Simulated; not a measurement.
# Fe3PO7, r2SCAN +U: a self-consistent calculation at fixed positions

Program: an electronic-structure code (development build), plane waves with its own PAW datasets. The cell matches entry 9012186 of the Crystallography Open Database, at 0.962 times its volume per atom.

## Input

Lengths are in Å, energies in eV and positions fractional. Keys for the starting density, mixing and convergence are left out.

```yaml
crystal:
  lattice:
    - [3.95217957, 2.28178885, 2.25862669]
    - [-3.95217957, 2.28178885, 2.25862669]
    - [0.0, -4.56358758, 2.25862669]
  atoms:
    - { symbol: Fe, position: [0.5395, 0.1485, 0.5395], spin: 4.0 }
    - { symbol: Fe, position: [0.5395, 0.5395, 0.1485], spin: -4.0 }
    - { symbol: Fe, position: [0.1485, 0.5395, 0.5395], spin: 4.0 }
    - { symbol: P, position: [0.0, 0.0, 0.0] }
    - { symbol: O, position: [0.2289, 0.2289, 0.2289] }
    - { symbol: O, position: [0.3895, 0.7668, 0.3895] }
    - { symbol: O, position: [0.3895, 0.3895, 0.7668] }
    - { symbol: O, position: [0.7668, 0.3895, 0.3895] }
    - { symbol: O, position: [0.833, 0.144, 0.833] }
    - { symbol: O, position: [0.833, 0.833, 0.144] }
    - { symbol: O, position: [0.144, 0.833, 0.833] }
kpoints:
  mp_grid: { grid: [4, 4, 4], shift: [0.0, 0.0, 0.0] }
magnetization:
  spin_polarized: true
scf:
  occupations: { method: cold, width: 0.21 }
hamiltonian:
  pseudopotentials: { kind: paw }
  xc: r2scan
  hubbard:
    projectors: all-electron-ortho-atomic
    sites: [{ species: Fe, l: d, u: 3.96, j: 0.51 }]
basis:
  ecutwfc: 500
```

## Result

- Free energy: -18195.6616 eV per cell, -1654.1511 eV per atom (its zero depends on the PAW datasets)
- Energy extrapolated to zero smearing: -18195.6616 eV per cell
- Valence electrons: 95
- k-points at the start of the run: 24
- Spin: collinear
- Total spin moment of the cell: about 5.0 μB

Electrons near each atom are the smooth valence density's integral over a sphere (radii in Å: Fe 1.40, P 1.39, O 0.95). The spheres may overlap, only waves up to 11 Å⁻¹ are summed, and the values aren't ionic charges. The spin moments are the program's own, from other spheres that don't overlap.

| Atom | Electrons | Spin moment, μB |
|---|---|---|
| Fe 1 | 16.07 | 3.89 |
| Fe 2 | 16.08 | -3.85 |
| Fe 3 | 16.07 | 3.89 |
| P 4 | 10.59 | 0.00 |
| O 5 | 6.00 | 0.05 |
| O 6 | 5.84 | 0.11 |
| O 7 | 5.83 | 0.13 |
| O 8 | 5.84 | 0.11 |
| O 9 | 6.04 | 0.09 |
| O 10 | 6.04 | -0.07 |
| O 11 | 6.04 | 0.09 |

Long-wave Fourier components of the smooth valence density, as its integral over the cell times exp(-iG·r), in electrons:

| h k l | d, Å | Re | Im |
|---|---|---|---|
| 0 0 1 | 4.816 | -13.3 | -5.94 |
| 0 1 0 | 4.816 | -13.3 | -5.92 |
| 1 0 0 | 4.816 | -13.3 | -5.92 |
| 0 1 -1 | 3.952 | -0.29 | -0.01 |
| 1 0 -1 | 3.952 | -0.29 | -0.01 |
| 1 -1 0 | 3.952 | -0.28 | 0.00 |
| 1 -1 -1 | 3.055 | 32.3 | 15.5 |
| 1 -1 1 | 3.055 | 32.3 | -15.5 |
| 1 1 -1 | 3.055 | 32.3 | -15.5 |
| 0 1 1 | 3.036 | 11.2 | 16.3 |
| 1 0 1 | 3.036 | 11.2 | 16.3 |
| 1 1 0 | 3.036 | 11.2 | 16.3 |
| 0 1 -2 | 2.417 | -1.20 | -9.41 |
| 1 0 -2 | 2.417 | -1.20 | -9.41 |

This state isn't known to be the ground state.
